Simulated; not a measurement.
# MnBr2Se4Nd4, a composed functional: a self-consistent calculation at fixed positions

Program: an electronic-structure code (development build), plane waves with its own PAW datasets. The cell is a stack of two films. It was generated, and needn't be a real material.

## Input

Lengths are in Å, energies in eV and positions fractional. Keys for the starting density, mixing and convergence are left out.

```yaml
crystal:
  lattice:
    - [5.92533, 0.003132, 0.034273]
    - [-0.00207, -3.914123, -0.014375]
    - [0.070736, 0.04489, 12.207251]
  atoms:
    - { symbol: Mn, position: [0.293907, 0.208016, 0.218212] }
    - { symbol: Br, position: [0.525455, 0.204102, 0.042468] }
    - { symbol: Br, position: [0.035983, 0.730672, 0.131196] }
    - { symbol: Se, position: [0.064355, 0.136305, 0.396846] }
    - { symbol: Se, position: [0.576609, 0.635278, 0.566721] }
    - { symbol: Se, position: [0.065424, 0.142748, 0.721289] }
    - { symbol: Se, position: [0.584718, 0.622667, 0.898795] }
    - { symbol: Nd, position: [0.575806, 0.142129, 0.39335] }
    - { symbol: Nd, position: [0.065101, 0.64076, 0.55796] }
    - { symbol: Nd, position: [0.557963, 0.155613, 0.734685] }
    - { symbol: Nd, position: [0.086108, 0.65095, 0.905033] }
kpoints:
  mp_grid: { grid: [3, 5, 2], shift: [0.0, 0.0, 0.0] }
magnetization:
  spin_polarized: false
scf:
  occupations: { method: fermi_dirac, width: 0.019 }
  lower_state_search: "off"
hamiltonian:
  pseudopotentials: { kind: paw }
  xc: { exchange: { slater: 0.39, rpbe: 0.61 }, correlation: lda }
basis:
  ecutwfc: 420
```

## Result

- Free energy: -60526.1544 eV per cell, -5502.3777 eV per atom (its zero depends on the PAW datasets)
- Energy extrapolated to zero smearing: -60526.0975 eV per cell
- Valence electrons: 149
- k-points at the start of the run: 16
- Spin: not polarised

Electrons near each atom are the smooth valence density's integral over a sphere (radii in Å: Mn 1.40, Br 1.40, Se 1.40, Nd 1.40). The spheres may overlap, only waves up to 11 Å⁻¹ are summed, and the values aren't ionic charges.

| Atom | Electrons |
|---|---|
| Mn 1 | 14.22 |
| Br 2 | 6.19 |
| Br 3 | 6.15 |
| Se 4 | 15.24 |
| Se 5 | 15.29 |
| Se 6 | 15.28 |
| Se 7 | 15.32 |
| Nd 8 | 11.64 |
| Nd 9 | 11.69 |
| Nd 10 | 11.68 |
| Nd 11 | 11.58 |

Long-wave Fourier components of the smooth valence density, as its integral over the cell times exp(-iG·r), in electrons:

| h k l | d, Å | Re | Im |
|---|---|---|---|
| 0 0 1 | 12.206 | -16.2 | 17.6 |
| 0 0 2 | 6.103 | 0.22 | 9.75 |
| 1 0 0 | 5.925 | -3.08 | -11.9 |
| 1 0 1 | 5.355 | -20.5 | -3.69 |
| 1 0 -1 | 5.306 | 7.45 | -0.26 |
| 1 0 2 | 4.276 | -9.57 | 14.2 |
| 1 0 -2 | 4.227 | 1.17 | 14.6 |
| 0 0 3 | 4.069 | -4.07 | 5.37 |
| 0 1 0 | 3.914 | 2.29 | -12.6 |
| 0 1 -1 | 3.735 | 7.70 | 21.9 |
| 0 1 1 | 3.719 | -27.2 | -2.27 |
| 1 0 3 | 3.372 | 5.07 | -12.2 |
| 1 0 -3 | 3.336 | 1.60 | 19.2 |
| 0 1 -2 | 3.306 | -26.3 | 28.2 |

This state isn't known to be the ground state.
